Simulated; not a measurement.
# Y2Ni4Ge4F, PBEsol: a self-consistent calculation at fixed positions

Program: an electronic-structure code (development build), plane waves with its own PAW datasets. The cell is a crystal's, with a point defect. It was generated, and needn't be a real material.

## Input

Lengths are in Å, energies in eV and positions fractional. Keys for the starting density, mixing and convergence are left out.

```yaml
crystal:
  lattice:
    - [-2.071861, 2.090656, 5.053262]
    - [4.143999, -0.019225, 0.008017]
    - [2.03341, 6.283541, -5.073825]
  atoms:
    - { symbol: "Y", position: [0.028612, 0.023979, 0.9928] }
    - { symbol: "Y", position: [0.503695, 0.982356, 0.510728] }
    - { symbol: Ni, position: [0.132921, 0.247872, 0.620488] }
    - { symbol: Ni, position: [0.638436, 0.259703, 0.124811] }
    - { symbol: Ni, position: [0.380629, 0.747603, 0.871315] }
    - { symbol: Ni, position: [0.875032, 0.747279, 0.37477] }
    - { symbol: Ge, position: [0.062543, 0.373817, 0.319068] }
    - { symbol: Ge, position: [0.567775, 0.365373, 0.821023] }
    - { symbol: Ge, position: [0.434911, 0.61469, 0.175092] }
    - { symbol: Ge, position: [0.949965, 0.608695, 0.694312] }
    - { symbol: F, position: [0.091697, 0.679545, 0.550781] }
kpoints:
  mp_grid: { grid: [4, 5, 3], shift: [0.5, 0.0, 0.5] }
magnetization:
  spin_polarized: false
scf:
  occupations: { method: fermi_dirac }
  lower_state_search: "off"
hamiltonian:
  pseudopotentials: { kind: paw }
  xc: pbesol
total_charge: -2
basis:
  ecutwfc: 420
```

## Result

- Free energy: -48597.6306 eV per cell, -4417.9664 eV per atom (its zero depends on the PAW datasets)
- Energy extrapolated to zero smearing: -48597.5411 eV per cell
- Valence electrons: 159
- k-points at the start of the run: 30
- Spin: not polarised

Electrons near each atom are the smooth valence density's integral over a sphere (radii in Å: Y 1.40, Ni 1.38, Ge 1.40, F 0.96). The spheres may overlap, only waves up to 11 Å⁻¹ are summed, and the values aren't ionic charges.

| Atom | Electrons |
|---|---|
| Y 1 | 8.96 |
| Y 2 | 9.00 |
| Ni 3 | 18.38 |
| Ni 4 | 17.89 |
| Ni 5 | 17.99 |
| Ni 6 | 19.00 |
| Ge 7 | 13.39 |
| Ge 8 | 13.37 |
| Ge 9 | 13.31 |
| Ge 10 | 14.66 |
| F 11 | 7.25 |

Long-wave Fourier components of the smooth valence density, as its integral over the cell times exp(-iG·r), in electrons:

| h k l | d, Å | Re | Im |
|---|---|---|---|
| 0 0 1 | 7.752 | -5.25 | 3.64 |
| 1 0 0 | 5.243 | 5.69 | -4.64 |
| 1 0 -1 | 5.062 | -56.6 | 3.78 |
| 0 0 2 | 3.876 | -10.7 | -2.75 |
| 1 0 1 | 3.862 | -20.5 | 4.04 |
| 0 1 0 | 3.840 | -22.1 | 3.05 |
| 1 -1 -1 | 3.830 | -12.2 | 5.42 |
| 1 -1 0 | 3.662 | -6.07 | -1.97 |
| 1 0 -2 | 3.653 | 5.84 | -3.06 |
| 0 1 1 | 3.641 | -1.04 | -5.24 |
| 0 1 -1 | 3.271 | 2.51 | -5.99 |
| 1 -1 -2 | 3.243 | -0.33 | -3.94 |
| 1 -1 1 | 2.959 | -1.15 | -2.13 |
| 0 1 2 | 2.932 | -5.00 | 4.40 |

This state isn't known to be the ground state.
